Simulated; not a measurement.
# Li3TbTl2, r2SCAN: a self-consistent calculation at fixed positions

Program: an electronic-structure code (development build), plane waves with its own PAW datasets. The cell is a known structure type with other elements put in, at an estimated volume. It was generated, and needn't be a real material.

## Input

Lengths are in Å, energies in eV and positions fractional. Keys for the starting density, mixing and convergence are left out.

```yaml
crystal:
  lattice:
    - [4.635418, 0.0, 0.0]
    - [-2.317709, 4.014394, 0.0]
    - [0.0, 0.0, 7.338651]
  atoms:
    - { symbol: Li, position: [0.3333, 0.6667, 0.647] }
    - { symbol: Li, position: [0.6667, 0.3333, 0.353] }
    - { symbol: Li, position: [0.0, 0.0, 0.5] }
    - { symbol: Tb, position: [0.0, 0.0, 0.0] }
    - { symbol: Tl, position: [0.3333, 0.6667, 0.24492] }
    - { symbol: Tl, position: [0.6667, 0.3333, 0.75508] }
kpoints:
  mp_grid: { grid: [5, 5, 3], shift: [0.0, 0.0, 0.5] }
magnetization:
  spin_polarized: false
scf:
  occupations: { method: fermi_dirac }
hamiltonian:
  pseudopotentials: { kind: paw }
  xc: r2scan
basis:
  ecutwfc: 500
```

## Result

- Free energy: -33485.5550 eV per cell, -5580.9258 eV per atom (its zero depends on the PAW datasets)
- Energy extrapolated to zero smearing: -33485.4287 eV per cell
- Valence electrons: 54
- k-points at the start of the run: 38 (the crystal's symmetry wasn't imposed)
- Spin: not polarised

Electrons near each atom are the smooth valence density's integral over a sphere (radii in Å: Li 1.40, Tb 1.40, Tl 1.40). The spheres may overlap, only waves up to 11 Å⁻¹ are summed, and the values aren't ionic charges.

| Atom | Electrons |
|---|---|
| Li 1 | 2.69 |
| Li 2 | 2.69 |
| Li 3 | 2.54 |
| Tb 4 | 16.71 |
| Tl 5 | 11.40 |
| Tl 6 | 11.40 |

Long-wave Fourier components of the smooth valence density, as its integral over the cell times exp(-iG·r), in electrons:

| h k l | d, Å | Re | Im |
|---|---|---|---|
| 0 0 1 | 7.339 | 11.9 | 0.00 |
| 0 1 0 | 4.014 | 4.92 | 0.00 |
| 1 0 0 | 4.014 | 4.92 | 0.00 |
| 1 -1 0 | 4.014 | 4.91 | 0.00 |
| 0 0 2 | 3.669 | -2.61 | 0.00 |
| 0 1 1 | 3.522 | 23.0 | 0.00 |
| 0 1 -1 | 3.522 | 0.61 | 0.00 |
| 1 0 1 | 3.522 | 0.61 | 0.00 |
| 1 0 -1 | 3.522 | 23.0 | 0.00 |
| 1 -1 1 | 3.522 | 23.0 | 0.00 |
| 1 -1 -1 | 3.522 | 0.61 | 0.00 |
| 0 1 2 | 2.708 | 22.5 | 0.00 |
| 0 1 -2 | 2.708 | 15.3 | 0.00 |
| 1 0 2 | 2.708 | 15.3 | 0.00 |

This state isn't known to be the ground state.
